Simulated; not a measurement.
# Ba6B2P4, PBE: a self-consistent calculation at fixed positions

Program: an electronic-structure code (development build), plane waves with its own PAW datasets. The cell is a known structure type with other elements put in, then strained and with its atoms displaced. It was generated, and needn't be a real material.

## Input

Lengths are in Å, energies in eV and positions fractional. Keys for the starting density, mixing and convergence are left out.

```yaml
crystal:
  lattice:
    - [4.563871, 4.437435, 0.031503]
    - [4.484456, -4.353842, 0.012633]
    - [3.079951, 0.010967, -8.302469]
  atoms:
    - { symbol: Ba, position: [0.145026, 0.245526, 0.522977] }
    - { symbol: Ba, position: [0.74387, 0.847184, 0.966743] }
    - { symbol: Ba, position: [0.830073, 0.731615, 0.481639] }
    - { symbol: Ba, position: [0.225282, 0.16557, 0.021842] }
    - { symbol: B, position: [0.736018, 0.28705, 0.74779] }
    - { symbol: B, position: [0.293959, 0.710031, 0.256832] }
    - { symbol: Ba, position: [0.35841, 0.671616, 0.735359] }
    - { symbol: Ba, position: [0.643375, 0.353495, 0.251649] }
    - { symbol: P, position: [0.590681, 0.162908, 0.64832] }
    - { symbol: P, position: [0.840827, 0.415246, 0.84229] }
    - { symbol: P, position: [0.397488, 0.868928, 0.352087] }
    - { symbol: P, position: [0.122345, 0.58613, 0.157528] }
kpoints:
  mp_grid: { grid: [3, 3, 2], shift: [0.5, 0.5, 0.5] }
magnetization:
  spin_polarized: false
scf:
  occupations: { method: fermi_dirac }
  lower_state_search: "off"
hamiltonian:
  pseudopotentials: { kind: paw }
  xc: pbe
basis:
  ecutwfc: 420
```

## Result

- Free energy: -39036.5913 eV per cell, -3253.0493 eV per atom (its zero depends on the PAW datasets)
- Energy extrapolated to zero smearing: -39036.4583 eV per cell
- Valence electrons: 86
- k-points at the start of the run: 9
- Spin: not polarised

Electrons near each atom are the smooth valence density's integral over a sphere (radii in Å: Ba 1.40, B 1.15, P 1.39). The spheres may overlap, only waves up to 11 Å⁻¹ are summed, and the values aren't ionic charges.

| Atom | Electrons |
|---|---|
| Ba 1 | 7.45 |
| Ba 2 | 7.44 |
| Ba 3 | 7.44 |
| Ba 4 | 7.42 |
| B 5 | 3.64 |
| B 6 | 3.22 |
| Ba 7 | 7.43 |
| Ba 8 | 7.43 |
| P 9 | 4.80 |
| P 10 | 5.07 |
| P 11 | 4.87 |
| P 12 | 4.66 |

Long-wave Fourier components of the smooth valence density, as its integral over the cell times exp(-iG·r), in electrons:

| h k l | d, Å | Re | Im |
|---|---|---|---|
| 0 0 1 | 8.317 | -1.61 | 0.80 |
| 1 0 0 | 6.167 | -2.67 | 1.24 |
| 0 1 0 | 6.053 | -3.88 | -0.19 |
| 1 0 1 | 5.666 | -3.14 | 0.09 |
| 0 1 1 | 5.597 | 3.04 | 0.36 |
| 1 0 -1 | 4.457 | 3.35 | 0.50 |
| 1 1 1 | 4.453 | 0.73 | 1.33 |
| 0 1 -1 | 4.404 | 0.39 | -1.31 |
| 1 -1 0 | 4.395 | -0.30 | 0.01 |
| 1 1 0 | 4.249 | -4.45 | -3.30 |
| 0 0 2 | 4.159 | 1.51 | -0.37 |
| 1 0 2 | 3.925 | 5.77 | -0.59 |
| 0 1 2 | 3.909 | 5.57 | 0.54 |
| 1 -1 -1 | 3.893 | 7.53 | 1.00 |

This state isn't known to be the ground state.
